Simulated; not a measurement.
# O2Ba4Pd4Bi4, r2SCAN: a self-consistent calculation at fixed positions

Program: an electronic-structure code (development build), plane waves with its own PAW datasets. The cell is a known structure type with other elements put in, then strained and with its atoms displaced. It was generated, and needn't be a real material.

## Input

Lengths are in Å, energies in eV and positions fractional. Keys for the starting density, mixing and convergence are left out.

```yaml
crystal:
  lattice:
    - [2.323894, 4.080632, 0.045368]
    - [-2.384943, 4.115879, -0.004771]
    - [0.209791, 0.098074, 20.033629]
  atoms:
    - { symbol: O, position: [0.364268, 0.301799, 0.733192] }
    - { symbol: O, position: [0.58883, 0.689953, 0.240997] }
    - { symbol: Ba, position: [0.090098, 0.939605, 0.99908] }
    - { symbol: Ba, position: [0.020146, 0.933171, 0.494116] }
    - { symbol: Pd, position: [0.360775, 0.305354, 0.643466] }
    - { symbol: Pd, position: [0.644471, 0.677127, 0.146148] }
    - { symbol: Pd, position: [0.353206, 0.332473, 0.846277] }
    - { symbol: Pd, position: [0.710189, 0.654341, 0.339046] }
    - { symbol: Bi, position: [0.297307, 0.302272, 0.385132] }
    - { symbol: Bi, position: [0.666969, 0.631188, 0.883213] }
    - { symbol: Bi, position: [0.324304, 0.386487, 0.106098] }
    - { symbol: Bi, position: [0.711805, 0.657303, 0.602162] }
    - { symbol: Ba, position: [0.960795, 0.038183, 0.238056] }
    - { symbol: Ba, position: [0.987086, 0.039345, 0.759458] }
kpoints:
  mp_grid: { grid: [5, 5, 1], shift: [0.5, 0.0, 0.0] }
magnetization:
  spin_polarized: false
scf:
  occupations: { method: gaussian, width: 0.0395 }
  lower_state_search: "off"
hamiltonian:
  pseudopotentials: { kind: paw }
  xc: r2scan
total_charge: 1
basis:
  ecutwfc: 500
```

## Result

- Free energy: -102598.5483 eV per cell, -7328.4677 eV per atom (its zero depends on the PAW datasets)
- Energy extrapolated to zero smearing: -102598.5449 eV per cell
- Valence electrons: 183
- k-points at the start of the run: 13
- Spin: not polarised

Electrons near each atom are the smooth valence density's integral over a sphere (radii in Å: O 0.95, Ba 1.40, Pd 1.40, Bi 1.40). The spheres may overlap, only waves up to 11 Å⁻¹ are summed, and the values aren't ionic charges.

| Atom | Electrons |
|---|---|
| O 1 | 5.71 |
| O 2 | 5.70 |
| Ba 3 | 7.36 |
| Ba 4 | 7.36 |
| Pd 5 | 17.58 |
| Pd 6 | 17.47 |
| Pd 7 | 17.26 |
| Pd 8 | 17.31 |
| Bi 9 | 12.91 |
| Bi 10 | 12.95 |
| Bi 11 | 12.95 |
| Bi 12 | 12.88 |
| Ba 13 | 7.39 |
| Ba 14 | 7.38 |

Long-wave Fourier components of the smooth valence density, as its integral over the cell times exp(-iG·r), in electrons:

| h k l | d, Å | Re | Im |
|---|---|---|---|
| 0 0 1 | 20.029 | 1.13 | -1.10 |
| 0 0 2 | 10.015 | -23.1 | -2.36 |
| 0 0 3 | 6.676 | -3.50 | 2.46 |
| 0 0 4 | 5.007 | -55.0 | -8.94 |
| 0 1 0 | 4.109 | -33.5 | -0.11 |
| 1 1 0 | 4.098 | -31.8 | -0.42 |
| 1 0 0 | 4.056 | -32.6 | -0.30 |
| 0 1 -1 | 4.036 | -33.1 | 2.67 |
| 1 1 1 | 4.023 | -15.3 | -1.92 |
| 0 1 1 | 4.014 | 25.1 | 5.11 |
| 1 1 -1 | 4.007 | 37.4 | -4.95 |
| 0 0 5 | 4.006 | 0.91 | -0.95 |
| 1 0 1 | 3.993 | 15.3 | -6.16 |
| 1 0 -1 | 3.957 | -27.0 | 0.44 |

This state isn't known to be the ground state.
